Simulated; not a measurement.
# Ba2Cr2S3, PBE: a self-consistent calculation at fixed positions

Program: an electronic-structure code (development build), plane waves with its own PAW datasets. The cell is a crystal's, with a point defect. It was generated, and needn't be a real material.

## Input

Lengths are in Å, energies in eV and positions fractional. Keys for the starting density, mixing and convergence are left out.

```yaml
crystal:
  lattice:
    - [4.25106, 0.000625, -0.002467]
    - [0.000703, 4.793179, -0.001905]
    - [-0.005468, -0.003753, 9.406103]
  atoms:
    - { symbol: Ba, position: [0.234657, 0.740663, 0.317089] }
    - { symbol: Ba, position: [0.73305, 0.218285, 0.669317] }
    - { symbol: Cr, position: [0.760871, 0.252103, 0.088368] }
    - { symbol: Cr, position: [0.247991, 0.735903, 0.871302] }
    - { symbol: S, position: [0.800264, 0.780053, 0.061063] }
    - { symbol: S, position: [0.716539, 0.252414, 0.345636] }
    - { symbol: S, position: [0.259974, 0.689572, 0.672535] }
kpoints:
  mp_grid: { grid: [4, 4, 2], shift: [0.0, 0.5, 0.0] }
magnetization:
  spin_polarized: false
scf:
  occupations: { method: fermi_dirac }
  lower_state_search: "off"
hamiltonian:
  pseudopotentials: { kind: paw }
  xc: pbe
basis:
  ecutwfc: 420
```

## Result

- Free energy: -21363.2824 eV per cell, -3051.8975 eV per atom (its zero depends on the PAW datasets)
- Energy extrapolated to zero smearing: -21363.0447 eV per cell
- Valence electrons: 66
- k-points at the start of the run: 16
- Spin: not polarised

Electrons near each atom are the smooth valence density's integral over a sphere (radii in Å: Ba 1.40, Cr 1.40, S 1.32). The spheres may overlap, only waves up to 11 Å⁻¹ are summed, and the values aren't ionic charges.

| Atom | Electrons |
|---|---|
| Ba 1 | 7.38 |
| Ba 2 | 7.38 |
| Cr 3 | 13.04 |
| Cr 4 | 13.53 |
| S 5 | 5.36 |
| S 6 | 5.35 |
| S 7 | 5.83 |

Long-wave Fourier components of the smooth valence density, as its integral over the cell times exp(-iG·r), in electrons:

| h k l | d, Å | Re | Im |
|---|---|---|---|
| 0 0 1 | 9.406 | 12.2 | 0.51 |
| 0 1 0 | 4.793 | -1.23 | 3.94 |
| 0 0 2 | 4.703 | -3.72 | -1.78 |
| 0 1 -1 | 4.272 | 9.70 | 3.74 |
| 0 1 1 | 4.269 | -9.19 | 1.81 |
| 1 0 0 | 4.251 | 0.99 | 3.64 |
| 1 0 -1 | 3.876 | -9.80 | 5.32 |
| 1 0 1 | 3.872 | 14.6 | 2.92 |
| 0 1 -2 | 3.358 | 18.7 | -2.79 |
| 0 1 2 | 3.356 | -17.1 | -5.11 |
| 1 1 0 | 3.181 | 29.7 | 4.86 |
| 1 -1 0 | 3.180 | -29.5 | 1.71 |
| 1 0 -2 | 3.155 | -19.9 | 8.71 |
| 1 0 2 | 3.152 | 22.3 | 6.90 |

This state isn't known to be the ground state.
